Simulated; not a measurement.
# CaO2H2, r2SCAN0: a self-consistent calculation at fixed positions

Program: an electronic-structure code (development build), plane waves with its own PAW datasets. The cell is strained, with displaced atoms. It was generated, and needn't be a real material.

## Input

Lengths are in Å, energies in eV and positions fractional. Keys for the starting density, mixing and convergence are left out.

```yaml
crystal:
  lattice:
    - [1.830096, 3.15207, -0.010721]
    - [-1.838434, 3.156884, -0.016575]
    - [0.007954, -0.021413, 4.961647]
  atoms:
    - { symbol: Ca, position: [0.985127, 0.004086, 0.99188] }
    - { symbol: O, position: [0.33845, 0.325562, 0.228974] }
    - { symbol: O, position: [0.67053, 0.66863, 0.766934] }
    - { symbol: H, position: [0.336549, 0.322178, 0.441725] }
    - { symbol: H, position: [0.670734, 0.676294, 0.564661] }
kpoints:
  mp_grid: { grid: [4, 4, 2], shift: [0, 0, 0] }
magnetization:
  spin_polarized: false
scf:
  occupations: { method: fermi_dirac }
hamiltonian:
  pseudopotentials: { kind: paw }
  xc: r2scan0
basis:
  ecutwfc: 500
```

## Result

The hybrid ran on the mesh above. Its free energy and density were then corrected to a 6×6×4 mesh, by adding the change that an r2SCAN run showed between the two meshes.

- Free energy: -2994.3458 eV per cell, -598.8692 eV per atom (its zero depends on the PAW datasets)
- Valence electrons: 24
- k-points at the start of the run: 20
- Spin: not polarised

Electrons near each atom are the smooth valence density's integral over a sphere (radii in Å: Ca 1.40, O 0.95, H 0.66). The spheres may overlap, only waves up to 11 Å⁻¹ are summed, and the values aren't ionic charges.

| Atom | Electrons |
|---|---|
| Ca 1 | 8.48 |
| O 2 | 5.80 |
| O 3 | 5.85 |
| H 4 | 0.85 |
| H 5 | 0.96 |

Long-wave Fourier components of the smooth valence density, as the integral over the cell of the density times exp(-iG·r), in electrons:

| h k l | d, Å | Re | Im |
|---|---|---|---|
| 0 0 1 | 4.962 | 7.65 | 0.42 |
| 0 1 0 | 3.175 | 0.91 | -0.22 |
| 1 0 0 | 3.168 | 0.54 | 0.70 |
| 1 1 0 | 3.154 | 0.30 | 0.44 |
| 0 1 -1 | 2.683 | 12.8 | -0.33 |
| 1 1 -1 | 2.672 | -2.41 | 0.27 |
| 1 0 -1 | 2.672 | 12.6 | -0.06 |
| 1 0 1 | 2.668 | -2.59 | 0.84 |
| 0 1 1 | 2.666 | -2.70 | -0.12 |
| 1 1 1 | 2.652 | 12.4 | 0.58 |
| 0 0 2 | 2.481 | -2.52 | 0.27 |
| 0 1 -2 | 1.962 | 6.87 | -0.52 |
| 1 1 -2 | 1.958 | 5.47 | -0.18 |
| 1 0 -2 | 1.955 | 6.99 | -0.29 |

This state isn't known to be the ground state.
